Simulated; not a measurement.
# Bi5La, BLYP with spin-orbit coupling: a self-consistent calculation at fixed positions

Program: an electronic-structure code (development build), plane waves with its own PAW datasets. The cell is a known structure type with other elements put in, then strained and with its atoms displaced. It was generated, and needn't be a real material.

## Input

Lengths are in Å, energies in eV and positions fractional. Keys for the starting density, mixing and convergence are left out.

```yaml
crystal:
  lattice:
    - [6.662582, -0.080811, -0.052192]
    - [-3.401275, 5.713225, 0.161309]
    - [-0.041404, 0.123858, 5.225867]
  atoms:
    - { symbol: Bi, position: [0.32599, 0.665046, 0.001992] }
    - { symbol: Bi, position: [0.669538, 0.338524, 0.002523] }
    - { symbol: Bi, position: [0.501373, 0.003563, 0.51108] }
    - { symbol: Bi, position: [0.509862, 0.49852, 0.4685] }
    - { symbol: Bi, position: [0.007169, 0.49593, 0.489343] }
    - { symbol: La, position: [0.99319, 0.986782, 0.001185] }
kpoints:
  mp_grid: { grid: [3, 3, 4], shift: [0.5, 0.0, 0.0] }
magnetization:
  noncollinear: true
  spin_orbit: true
scf:
  occupations: { method: fermi_dirac }
hamiltonian:
  pseudopotentials: { kind: paw_fr }
  xc: blyp
basis:
  ecutwfc: 420
```

## Result

- Free energy: -68612.3235 eV per cell, -11435.3872 eV per atom (its zero depends on the PAW datasets)
- Energy extrapolated to zero smearing: -68612.2515 eV per cell
- Valence electrons: 86
- k-points at the start of the run: 19
- Spin: spinor wavefunctions, with every site's spin moment under 0.01 μB

Electrons near each atom are the smooth valence density's integral over a sphere (radii in Å: Bi 1.40, La 1.40). The spheres may overlap, only waves up to 11 Å⁻¹ are summed, and the values aren't ionic charges.

| Atom | Electrons |
|---|---|
| Bi 1 | 12.98 |
| Bi 2 | 12.97 |
| Bi 3 | 12.94 |
| Bi 4 | 12.93 |
| Bi 5 | 12.94 |
| La 6 | 8.12 |

Long-wave Fourier components of the smooth valence density, as its integral over the cell times exp(-iG·r), in electrons:

| h k l | d, Å | Re | Im |
|---|---|---|---|
| 1 -1 0 | 5.803 | -17.1 | -0.82 |
| 1 0 0 | 5.683 | -16.1 | 0.49 |
| 0 1 0 | 5.667 | -17.2 | 0.11 |
| 0 0 1 | 5.221 | -4.04 | -2.68 |
| 1 -1 -1 | 3.955 | 5.84 | 1.54 |
| 0 1 1 | 3.933 | 5.10 | 4.63 |
| 1 0 1 | 3.866 | 6.07 | 0.55 |
| 1 0 -1 | 3.824 | 5.75 | -0.81 |
| 1 -1 1 | 3.812 | 5.35 | -2.22 |
| 0 1 -1 | 3.752 | 4.86 | -2.20 |
| 2 -1 0 | 3.330 | 13.4 | 2.95 |
| 1 -2 0 | 3.320 | 13.2 | -0.40 |
| 1 1 0 | 3.253 | 12.9 | 0.61 |
| 2 -2 0 | 2.902 | 19.1 | -2.62 |

This state isn't known to be the ground state.
